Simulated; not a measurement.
# Mo2Pt6, PBEsol: a self-consistent calculation at fixed positions

Program: an electronic-structure code (development build), plane waves with its own PAW datasets. The cell is a slab in vacuum. It was generated, and needn't be a real material.

## Input

Lengths are in Å, energies in eV and positions fractional. Keys for the starting density, mixing and convergence are left out.

```yaml
crystal:
  lattice:
    - [5.674145, 0.0, 0.0]
    - [3.119805, -5.089613, 0.0]
    - [0.0, 0.0, 13.082833]
  atoms:
    - { symbol: Mo, position: [0.308542, 0.336134, 0.251464], spin: 2.0 }
    - { symbol: Mo, position: [0.659437, 0.676817, 0.084652], spin: -2.0 }
    - { symbol: Pt, position: [0.803015, 0.850979, 0.249611] }
    - { symbol: Pt, position: [0.65642, 0.180511, 0.086084] }
    - { symbol: Pt, position: [0.810081, 0.356429, 0.25308] }
    - { symbol: Pt, position: [0.151448, 0.190759, 0.083215] }
    - { symbol: Pt, position: [0.314543, 0.838303, 0.250595] }
    - { symbol: Pt, position: [0.145512, 0.679963, 0.081849] }
kpoints:
  mp_grid: { grid: [4, 4, 1], shift: [0.0, 0.5, 0.0] }
magnetization:
  spin_polarized: true
scf:
  occupations: { method: gaussian, width: 0.015 }
hamiltonian:
  pseudopotentials: { kind: paw }
  xc: pbesol
basis:
  ecutwfc: 420
```

## Result

- Free energy: -84090.7580 eV per cell, -10511.3448 eV per atom (its zero depends on the PAW datasets)
- Energy extrapolated to zero smearing: -84090.7580 eV per cell
- Valence electrons: 136
- k-points at the start of the run: 8
- Spin: collinear, with every site's spin moment under 0.01 μB

Electrons near each atom are the smooth valence density's integral over a sphere (radii in Å: Mo 1.40, Pt 1.40). The spheres may overlap, only waves up to 11 Å⁻¹ are summed, and the values aren't ionic charges.

| Atom | Electrons |
|---|---|
| Mo 1 | 12.31 |
| Mo 2 | 12.32 |
| Pt 3 | 16.88 |
| Pt 4 | 16.86 |
| Pt 5 | 16.86 |
| Pt 6 | 16.86 |
| Pt 7 | 16.85 |
| Pt 8 | 16.85 |

Long-wave Fourier components of the smooth valence density, as its integral over the cell times exp(-iG·r), in electrons:

| h k l | d, Å | Re | Im |
|---|---|---|---|
| 0 0 1 | 13.083 | 56.4 | -99.0 |
| 0 0 2 | 6.541 | -30.5 | -51.4 |
| 0 1 0 | 5.090 | 2.26 | -0.50 |
| 1 1 0 | 5.071 | 1.50 | -0.06 |
| 1 0 0 | 4.838 | 4.04 | 1.68 |
| 0 1 1 | 4.743 | 1.92 | -5.27 |
| 0 1 -1 | 4.743 | -0.81 | -1.09 |
| 1 1 1 | 4.729 | -1.69 | 2.72 |
| 1 1 -1 | 4.729 | 2.60 | 5.03 |
| 1 0 1 | 4.537 | 6.28 | -4.38 |
| 1 0 -1 | 4.537 | -0.09 | -0.40 |
| 0 0 3 | 4.361 | 0.24 | 0.01 |
| 0 1 2 | 4.017 | -4.67 | -5.81 |
| 0 1 -2 | 4.017 | 1.44 | -4.01 |

This state isn't known to be the ground state.
